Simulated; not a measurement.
# Co4F8, r2SCAN: a self-consistent calculation at fixed positions

Program: an electronic-structure code (development build), plane waves with its own PAW datasets. The cell is strained, with displaced atoms. It was generated, and needn't be a real material.

## Input

Lengths are in Å, energies in eV and positions fractional. Keys for the starting density, mixing and convergence are left out.

```yaml
crystal:
  lattice:
    - [4.690101, 0.034418, 0.017549]
    - [0.034418, 4.69135, 0.037603]
    - [0.023764, 0.05092, 6.367989]
  atoms:
    - { symbol: Co, position: [0.993776, 0.962144, 0.990284] }
    - { symbol: Co, position: [0.99132, 0.991577, 0.485912] }
    - { symbol: Co, position: [0.512489, 0.471826, 0.214355] }
    - { symbol: Co, position: [0.514185, 0.488203, 0.757523] }
    - { symbol: F, position: [0.315028, 0.328507, 0.000101] }
    - { symbol: F, position: [0.267667, 0.35635, 0.499592] }
    - { symbol: F, position: [0.195342, 0.790189, 0.239981] }
    - { symbol: F, position: [0.159642, 0.832132, 0.733286] }
    - { symbol: F, position: [0.659704, 0.719334, 0.003219] }
    - { symbol: F, position: [0.705593, 0.698016, 0.500625] }
    - { symbol: F, position: [0.79883, 0.201555, 0.23267] }
    - { symbol: F, position: [0.791189, 0.188248, 0.756507] }
kpoints:
  mp_grid: { grid: [4, 4, 3], shift: [0.5, 0.5, 0.5] }
magnetization:
  spin_polarized: false
scf:
  occupations: { method: fermi_dirac, width: 0.1438 }
  lower_state_search: "off"
hamiltonian:
  pseudopotentials: { kind: paw }
  xc: r2scan
basis:
  ecutwfc: 500
```

## Result

- Free energy: -26999.7088 eV per cell, -2249.9757 eV per atom (its zero depends on the PAW datasets)
- Energy extrapolated to zero smearing: -26999.3186 eV per cell
- Valence electrons: 124
- k-points at the start of the run: 24
- Spin: not polarised

Electrons near each atom are the smooth valence density's integral over a sphere (radii in Å: Co 1.39, F 0.96). The spheres may overlap, only waves up to 11 Å⁻¹ are summed, and the values aren't ionic charges.

| Atom | Electrons |
|---|---|
| Co 1 | 16.63 |
| Co 2 | 16.57 |
| Co 3 | 17.10 |
| Co 4 | 16.54 |
| F 5 | 6.78 |
| F 6 | 6.69 |
| F 7 | 6.73 |
| F 8 | 6.75 |
| F 9 | 6.77 |
| F 10 | 6.71 |
| F 11 | 6.76 |
| F 12 | 6.74 |

Long-wave Fourier components of the smooth valence density, as the integral over the cell of the density times exp(-iG·r), in electrons:

| h k l | d, Å | Re | Im |
|---|---|---|---|
| 0 0 1 | 6.367 | 4.86 | -0.15 |
| 0 1 0 | 4.691 | -1.35 | 1.97 |
| 1 0 0 | 4.690 | 0.81 | 3.95 |
| 0 1 1 | 3.805 | -3.11 | 1.57 |
| 1 0 1 | 3.789 | -7.71 | 1.20 |
| 1 0 -1 | 3.763 | -6.04 | 0.61 |
| 0 1 -1 | 3.748 | -1.31 | -0.56 |
| 1 1 0 | 3.341 | 57.8 | 8.96 |
| 1 -1 0 | 3.292 | 55.9 | -4.19 |
| 0 0 2 | 3.184 | 1.39 | -3.43 |
| 1 1 1 | 2.979 | 5.39 | 2.20 |
| 1 1 -1 | 2.938 | 3.89 | 2.08 |
| 1 -1 -1 | 2.932 | 2.06 | -4.80 |
| 1 -1 1 | 2.917 | 3.50 | -0.52 |

This state isn't known to be the ground state. Spin polarisation was switched off, and a magnetic state may lie much lower.
